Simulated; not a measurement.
# Nb4Pt4Si4, r2SCAN: a self-consistent calculation at fixed positions

Program: an electronic-structure code (development build), plane waves with its own PAW datasets. The cell is strained, with displaced atoms. It was generated, and needn't be a real material.

## Input

Lengths are in Å, energies in eV and positions fractional. Keys for the starting density, mixing and convergence are left out.

```yaml
crystal:
  lattice:
    - [6.609013, 0.138467, -0.177885]
    - [0.082441, 3.840104, -0.045718]
    - [-0.204106, -0.088106, 7.708543]
  atoms:
    - { symbol: Nb, position: [0.00173, 0.284451, 0.168401] }
    - { symbol: Nb, position: [0.479896, 0.673409, 0.66308] }
    - { symbol: Nb, position: [0.521597, 0.22359, 0.33787] }
    - { symbol: Nb, position: [0.968927, 0.743648, 0.833659] }
    - { symbol: Pt, position: [0.151935, 0.241623, 0.543943] }
    - { symbol: Pt, position: [0.333943, 0.768957, 0.058288] }
    - { symbol: Pt, position: [0.665337, 0.234156, 0.935178] }
    - { symbol: Pt, position: [0.838138, 0.726798, 0.435508] }
    - { symbol: Si, position: [0.764805, 0.236923, 0.643365] }
    - { symbol: Si, position: [0.745671, 0.794474, 0.135074] }
    - { symbol: Si, position: [0.25262, 0.251998, 0.865123] }
    - { symbol: Si, position: [0.233901, 0.723796, 0.347683] }
kpoints:
  mp_grid: { grid: [3, 5, 3], shift: [0.0, 0.5, 0.0] }
magnetization:
  spin_polarized: false
scf:
  occupations: { method: methfessel_paxton, width: 0.0262 }
  lower_state_search: "off"
hamiltonian:
  pseudopotentials: { kind: paw }
  xc: r2scan
basis:
  ecutwfc: 500
```

## Result

- Free energy: -70965.9893 eV per cell, -5913.8324 eV per atom (its zero depends on the PAW datasets)
- Energy extrapolated to zero smearing: -70965.9894 eV per cell
- Valence electrons: 140
- k-points at the start of the run: 23
- Spin: not polarised

Electrons near each atom are the smooth valence density's integral over a sphere (radii in Å: Nb 1.40, Pt 1.40, Si 1.40). The spheres may overlap, only waves up to 11 Å⁻¹ are summed, and the values aren't ionic charges.

| Atom | Electrons |
|---|---|
| Nb 1 | 11.31 |
| Nb 2 | 11.19 |
| Nb 3 | 11.19 |
| Nb 4 | 11.24 |
| Pt 5 | 17.14 |
| Pt 6 | 17.21 |
| Pt 7 | 17.28 |
| Pt 8 | 17.21 |
| Si 9 | 3.87 |
| Si 10 | 3.96 |
| Si 11 | 3.70 |
| Si 12 | 3.82 |

Long-wave Fourier components of the smooth valence density, as its integral over the cell times exp(-iG·r), in electrons:

| h k l | d, Å | Re | Im |
|---|---|---|---|
| 0 0 1 | 7.699 | -0.66 | -1.54 |
| 1 0 0 | 6.598 | 1.94 | 2.68 |
| 1 0 -1 | 5.145 | -8.23 | 1.93 |
| 1 0 1 | 4.884 | -10.5 | -0.75 |
| 0 0 2 | 3.849 | 21.2 | 3.47 |
| 0 1 0 | 3.837 | -2.79 | -0.92 |
| 0 1 -1 | 3.464 | 7.91 | 3.70 |
| 0 1 1 | 3.405 | 0.26 | -0.72 |
| 1 0 -2 | 3.404 | 25.3 | -3.05 |
| 1 1 0 | 3.378 | -0.53 | -0.68 |
| 2 0 0 | 3.299 | 2.43 | 1.88 |
| 1 -1 0 | 3.259 | -2.57 | -1.01 |
| 1 0 2 | 3.251 | -23.5 | -1.96 |
| 1 1 -1 | 3.147 | 30.3 | -3.87 |

This state isn't known to be the ground state.
